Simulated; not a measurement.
# Ba2Ir2Li2, r2SCAN: a self-consistent calculation at fixed positions

Program: an electronic-structure code (development build), plane waves with its own PAW datasets. The cell is a known structure type with other elements put in, at an estimated volume. It was generated, and needn't be a real material.

## Input

Lengths are in Å, energies in eV and positions fractional. Keys for the starting density, mixing and convergence are left out.

```yaml
crystal:
  lattice:
    - [4.59223, 0.0, 0.0]
    - [-2.296115, 3.976992, 0.0]
    - [0.0, 0.0, 8.450933]
  atoms:
    - { symbol: Ba, position: [0.0, 0.0, 0.0] }
    - { symbol: Ba, position: [0.0, 0.0, 0.5] }
    - { symbol: Ir, position: [0.6667, 0.3333, 0.25] }
    - { symbol: Ir, position: [0.3334, 0.6667, 0.75] }
    - { symbol: Li, position: [0.3333, 0.6667, 0.25] }
    - { symbol: Li, position: [0.6666, 0.3333, 0.75] }
kpoints:
  mp_grid: { grid: [5, 5, 2], shift: [0.0, 0.0, 0.5] }
magnetization:
  spin_polarized: false
scf:
  occupations: { method: fermi_dirac }
  lower_state_search: "off"
hamiltonian:
  pseudopotentials: { kind: paw }
  xc: r2scan
basis:
  ecutwfc: 500
```

## Result

- Free energy: -36236.4659 eV per cell, -6039.4110 eV per atom (its zero depends on the PAW datasets)
- Energy extrapolated to zero smearing: -36236.4499 eV per cell
- Valence electrons: 60
- k-points at the start of the run: 9
- Spin: not polarised

Electrons near each atom are the smooth valence density's integral over a sphere (radii in Å: Ba 1.40, Ir 1.40, Li 1.40). The spheres may overlap, only waves up to 11 Å⁻¹ are summed, and the values aren't ionic charges.

| Atom | Electrons |
|---|---|
| Ba 1 | 7.38 |
| Ba 2 | 7.38 |
| Ir 3 | 15.91 |
| Ir 4 | 15.91 |
| Li 5 | 2.80 |
| Li 6 | 2.80 |

Long-wave Fourier components of the smooth valence density, as its integral over the cell times exp(-iG·r), in electrons:

| h k l | d, Å | Re | Im |
|---|---|---|---|
| 0 0 2 | 4.226 | -19.5 | 0.00 |
| 0 1 0 | 3.977 | -4.43 | 0.00 |
| 1 0 0 | 3.977 | -4.44 | 0.00 |
| 1 -1 0 | 3.977 | -4.44 | 0.00 |
| 0 1 1 | 3.598 | -16.9 | 0.00 |
| 0 1 -1 | 3.598 | 16.9 | 0.00 |
| 1 0 1 | 3.598 | 16.9 | -0.01 |
| 1 0 -1 | 3.598 | -16.9 | 0.01 |
| 1 -1 1 | 3.598 | -16.9 | 0.01 |
| 1 -1 -1 | 3.598 | 16.9 | -0.01 |
| 0 1 2 | 2.896 | 17.9 | 0.00 |
| 0 1 -2 | 2.896 | 17.9 | 0.00 |
| 1 0 2 | 2.896 | 17.9 | 0.00 |
| 1 0 -2 | 2.896 | 17.9 | 0.00 |

This state isn't known to be the ground state.
